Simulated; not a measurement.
# Ba4Bi4Tl2, a composed functional: a self-consistent calculation at fixed positions

Program: an electronic-structure code (development build), plane waves with its own PAW datasets. The cell is a known structure type with other elements put in, at an estimated volume. It was generated, and needn't be a real material.

## Input

Lengths are in Å, energies in eV and positions fractional. Keys for the starting density, mixing and convergence are left out.

```yaml
crystal:
  lattice:
    - [0.0, 0.0, 7.280219]
    - [7.355702, -3.738186, 3.64011]
    - [7.355702, 3.738186, -3.64011]
  atoms:
    - { symbol: Ba, position: [0.29327, 0.07086, 0.6574] }
    - { symbol: Ba, position: [0.70673, 0.92914, 0.3426] }
    - { symbol: Ba, position: [0.20673, 0.6574, 0.07086] }
    - { symbol: Ba, position: [0.79327, 0.3426, 0.92914] }
    - { symbol: Bi, position: [0.28871, 0.82502, 0.40244] }
    - { symbol: Bi, position: [0.71129, 0.17498, 0.59756] }
    - { symbol: Bi, position: [0.21129, 0.40244, 0.82502] }
    - { symbol: Bi, position: [0.78871, 0.59756, 0.17498] }
    - { symbol: Tl, position: [0.25, 0.5, 0.5] }
    - { symbol: Tl, position: [0.75, 0.5, 0.5] }
kpoints:
  mp_grid: { grid: [4, 3, 3], shift: [0.5, 0.5, 0.5] }
magnetization:
  spin_polarized: false
scf:
  occupations: { method: gaussian, width: 0.099 }
  lower_state_search: "off"
hamiltonian:
  pseudopotentials: { kind: paw }
  xc: { exchange: { rpw86: 0.12, rpbe: 0.88 }, correlation: lyp }
basis:
  ecutwfc: 420
```

## Result

- Free energy: -96367.3420 eV per cell, -9636.7342 eV per atom (its zero depends on the PAW datasets)
- Energy extrapolated to zero smearing: -96367.3325 eV per cell
- Valence electrons: 126
- k-points at the start of the run: 12
- Spin: not polarised

Electrons near each atom are the smooth valence density's integral over a sphere (radii in Å: Ba 1.40, Bi 1.40, Tl 1.40). The spheres may overlap, only waves up to 11 Å⁻¹ are summed, and the values aren't ionic charges.

| Atom | Electrons |
|---|---|
| Ba 1 | 7.36 |
| Ba 2 | 7.36 |
| Ba 3 | 7.36 |
| Ba 4 | 7.36 |
| Bi 5 | 13.01 |
| Bi 6 | 13.01 |
| Bi 7 | 13.01 |
| Bi 8 | 13.01 |
| Tl 9 | 11.50 |
| Tl 10 | 11.50 |

Long-wave Fourier components of the smooth valence density, as its integral over the cell times exp(-iG·r), in electrons:

| h k l | d, Å | Re | Im |
|---|---|---|---|
| 0 1 1 | 7.356 | 26.3 | 0.00 |
| 0 0 1 | 6.665 | -26.5 | 0.00 |
| 0 1 0 | 6.665 | -26.5 | 0.00 |
| 1 0 -2 | 4.255 | -20.3 | 0.00 |
| 1 1 1 | 4.255 | -20.3 | 0.00 |
| 1 2 0 | 4.255 | 20.3 | 0.00 |
| 1 -1 -1 | 4.255 | 20.3 | 0.00 |
| 0 1 2 | 4.101 | -17.1 | 0.00 |
| 0 2 1 | 4.101 | -17.1 | 0.00 |
| 0 1 -1 | 3.738 | -34.1 | 0.00 |
| 0 2 2 | 3.678 | -38.4 | 0.00 |
| 2 1 -1 | 3.640 | 40.1 | 0.00 |
| 0 0 2 | 3.333 | 12.8 | 0.00 |
| 0 2 0 | 3.333 | 12.8 | 0.00 |

This state isn't known to be the ground state.
